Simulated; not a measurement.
# MgCe7O16, PBE +U: a self-consistent calculation at fixed positions

Program: an electronic-structure code (development build), plane waves with its own PAW datasets. The cell is a crystal's, with a point defect. It was generated, and needn't be a real material.

## Input

Lengths are in Å, energies in eV and positions fractional. Keys for the starting density, mixing and convergence are left out.

```yaml
crystal:
  lattice:
    - [0.0, 5.38198168, 5.38198168]
    - [5.38198168, 0.0, 5.38198168]
    - [5.38198168, 5.38198168, 0.0]
  atoms:
    - { symbol: Mg, position: [0.00468933, 0.00468933, 0.98593201] }
    - { symbol: Ce, position: [0.00468933, 0.00468933, 0.50468933] }
    - { symbol: Ce, position: [0.0, 0.5, 0.0] }
    - { symbol: Ce, position: [0.00468933, 0.48593201, 0.50468933] }
    - { symbol: Ce, position: [0.5, 0.0, 0.0] }
    - { symbol: Ce, position: [0.48593201, 0.00468933, 0.50468933] }
    - { symbol: Ce, position: [0.5, 0.5, 0.0] }
    - { symbol: Ce, position: [0.5, 0.5, 0.5] }
    - { symbol: O, position: [0.125, 0.125, 0.125] }
    - { symbol: O, position: [0.125, 0.125, 0.625] }
    - { symbol: O, position: [0.125, 0.625, 0.125] }
    - { symbol: O, position: [0.125, 0.625, 0.625] }
    - { symbol: O, position: [0.625, 0.125, 0.125] }
    - { symbol: O, position: [0.625, 0.125, 0.625] }
    - { symbol: O, position: [0.625, 0.625, 0.125] }
    - { symbol: O, position: [0.625, 0.625, 0.625] }
    - { symbol: O, position: [0.375, 0.375, 0.375] }
    - { symbol: O, position: [0.375, 0.375, 0.875] }
    - { symbol: O, position: [0.375, 0.875, 0.375] }
    - { symbol: O, position: [0.375, 0.875, 0.875] }
    - { symbol: O, position: [0.875, 0.375, 0.375] }
    - { symbol: O, position: [0.875, 0.375, 0.875] }
    - { symbol: O, position: [0.875, 0.875, 0.375], spin: 1.0 }
    - { symbol: O, position: [0.875, 0.875, 0.875] }
kpoints:
  mp_grid: { grid: [3, 3, 3], shift: [0.0, 0.0, 0.0] }
magnetization:
  spin_polarized: true
scf:
  occupations: { method: gaussian, width: 0.0269 }
hamiltonian:
  pseudopotentials: { kind: paw }
  xc: pbe
  hubbard:
    projectors: all-electron-ortho-atomic
    sites: [{ species: O, l: p, u_eff: 5.45 }]
basis:
  ecutwfc: 420
total_charge: -1
```

## Result

- Free energy: -57016.2055 eV per cell, -2375.6752 eV per atom (its zero depends on the PAW datasets)
- Energy extrapolated to zero smearing: -57016.2055 eV per cell
- Valence electrons: 191
- k-points at the start of the run: 6
- Spin: collinear
- Total spin moment of the cell: about 1.0 μB

Electrons near each atom are the smooth valence density's integral over a sphere (radii in Å: Mg 1.40, Ce 1.40, O 0.95). The spheres may overlap, only waves up to 11 Å⁻¹ are summed, and the values aren't ionic charges. The spin moments are the program's own, from other spheres that don't overlap.

| Atom | Electrons | Spin moment, μB |
|---|---|---|
| Mg 1 | 8.89 | 0.00 |
| Ce 2 | 9.43 | -0.01 |
| Ce 3 | 9.41 | -0.01 |
| Ce 4 | 9.43 | -0.01 |
| Ce 5 | 9.41 | -0.01 |
| Ce 6 | 9.43 | -0.01 |
| Ce 7 | 9.41 | -0.01 |
| Ce 8 | 9.40 | 0.00 |
| O 9 | 5.73 | 0.05 |
| O 10 | 5.82 | 0.01 |
| O 11 | 5.73 | 0.05 |
| O 12 | 5.78 | 0.02 |
| O 13 | 5.73 | 0.05 |
| O 14 | 5.78 | 0.02 |
| O 15 | 5.79 | 0.00 |
| O 16 | 5.78 | 0.02 |
| O 17 | 5.80 | 0.00 |
| O 18 | 5.79 | 0.01 |
| O 19 | 5.80 | 0.00 |
| O 20 | 5.76 | 0.00 |
| O 21 | 5.80 | 0.00 |
| O 22 | 5.76 | 0.00 |
| O 23 | 5.53 | 0.82 |
| O 24 | 5.76 | 0.00 |

Long-wave Fourier components of the smooth valence density, as its integral over the cell times exp(-iG·r), in electrons:

| h k l | d, Å | Re | Im |
|---|---|---|---|
| 0 0 1 | 6.215 | -0.10 | 1.68 |
| 0 1 0 | 6.215 | -0.33 | -1.70 |
| 1 0 0 | 6.215 | -0.33 | -1.70 |
| 1 1 1 | 6.215 | -0.33 | 1.70 |
| 0 1 1 | 5.382 | 0.14 | 2.14 |
| 1 0 1 | 5.382 | 0.14 | 2.14 |
| 1 1 0 | 5.382 | 0.14 | -2.14 |
| 0 1 -1 | 3.806 | 1.50 | -0.17 |
| 1 0 -1 | 3.806 | 1.50 | -0.17 |
| 1 1 2 | 3.806 | 1.50 | 0.17 |
| 1 2 1 | 3.806 | 1.24 | 0.00 |
| 1 -1 0 | 3.806 | 1.24 | 0.00 |
| 2 1 1 | 3.806 | 1.24 | 0.00 |
| 0 1 2 | 3.245 | 2.09 | -0.04 |

This state isn't known to be the ground state. An open f shell has many self-consistent states, and a run often ends in a higher one.
